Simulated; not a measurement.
# S8Lu4Cd2, a composed functional: a self-consistent calculation at fixed positions

Program: an electronic-structure code (development build), plane waves with its own PAW datasets. The cell is a slab in vacuum. It was generated, and needn't be a real material.

## Input

Lengths are in Å, energies in eV and positions fractional. Keys for the starting density, mixing and convergence are left out.

```yaml
crystal:
  lattice:
    - [7.798807, 0.0, 0.0]
    - [0.007657, -7.801878, 0.0]
    - [0.0, 0.0, 15.487404]
  atoms:
    - { symbol: S, position: [0.552068, 0.820552, 0.136891] }
    - { symbol: S, position: [0.302512, 0.562983, 0.296337] }
    - { symbol: S, position: [0.80757, 0.558021, 0.313774] }
    - { symbol: S, position: [0.571618, 0.308154, 0.136802] }
    - { symbol: S, position: [0.807147, 0.041396, 0.307382] }
    - { symbol: S, position: [0.065676, 0.309461, 0.140862] }
    - { symbol: S, position: [0.041691, 0.821287, 0.138097] }
    - { symbol: S, position: [0.312648, 0.051715, 0.297388] }
    - { symbol: Lu, position: [0.075814, 0.811904, 0.320366] }
    - { symbol: Lu, position: [0.826336, 0.564769, 0.134532] }
    - { symbol: Lu, position: [0.834003, 0.06807, 0.134617] }
    - { symbol: Lu, position: [0.5884, 0.79189, 0.30836] }
    - { symbol: Cd, position: [0.292682, 0.312337, 0.21124] }
    - { symbol: Cd, position: [0.294597, 0.794127, 0.044683] }
kpoints:
  mp_grid: { grid: [3, 3, 1], shift: [0.5, 0.5, 0.0] }
magnetization:
  spin_polarized: false
scf:
  occupations: { method: fermi_dirac, width: 0.1027 }
  lower_state_search: "off"
hamiltonian:
  pseudopotentials: { kind: paw }
  xc: { exchange: { slater: 0.14, pbe: 0.86 }, correlation: lyp }
basis:
  ecutwfc: 420
```

## Result

- Free energy: -82338.3998 eV per cell, -5881.3143 eV per atom (its zero depends on the PAW datasets)
- Energy extrapolated to zero smearing: -82338.2786 eV per cell
- Valence electrons: 188
- k-points at the start of the run: 5
- Spin: not polarised

Electrons near each atom are the smooth valence density's integral over a sphere (radii in Å: S 1.32, Lu 1.40, Cd 1.40). The spheres may overlap, only waves up to 11 Å⁻¹ are summed, and the values aren't ionic charges.

| Atom | Electrons |
|---|---|
| S 1 | 5.32 |
| S 2 | 5.36 |
| S 3 | 5.31 |
| S 4 | 5.29 |
| S 5 | 5.32 |
| S 6 | 5.66 |
| S 7 | 5.48 |
| S 8 | 5.30 |
| Lu 9 | 22.76 |
| Lu 10 | 22.74 |
| Lu 11 | 22.84 |
| Lu 12 | 22.85 |
| Cd 13 | 19.22 |
| Cd 14 | 18.64 |

Long-wave Fourier components of the smooth valence density, as its integral over the cell times exp(-iG·r), in electrons:

| h k l | d, Å | Re | Im |
|---|---|---|---|
| 0 0 1 | 15.487 | 44.1 | -146 |
| 0 1 0 | 7.802 | 13.5 | 44.0 |
| 1 0 0 | 7.799 | 13.1 | 6.81 |
| 0 0 2 | 7.744 | -58.8 | -38.9 |
| 0 1 1 | 6.968 | 25.8 | -13.4 |
| 0 1 -1 | 6.968 | -30.3 | 3.88 |
| 1 0 1 | 6.965 | 16.1 | -5.64 |
| 1 0 -1 | 6.965 | -3.32 | 15.6 |
| 1 1 0 | 5.518 | 2.06 | -0.07 |
| 1 -1 0 | 5.513 | 4.81 | 1.39 |
| 0 1 2 | 5.496 | -29.4 | 9.46 |
| 0 1 -2 | 5.496 | 29.1 | -10.7 |
| 1 0 2 | 5.495 | 19.2 | -18.3 |
| 1 0 -2 | 5.495 | -21.4 | 7.88 |

This state isn't known to be the ground state.
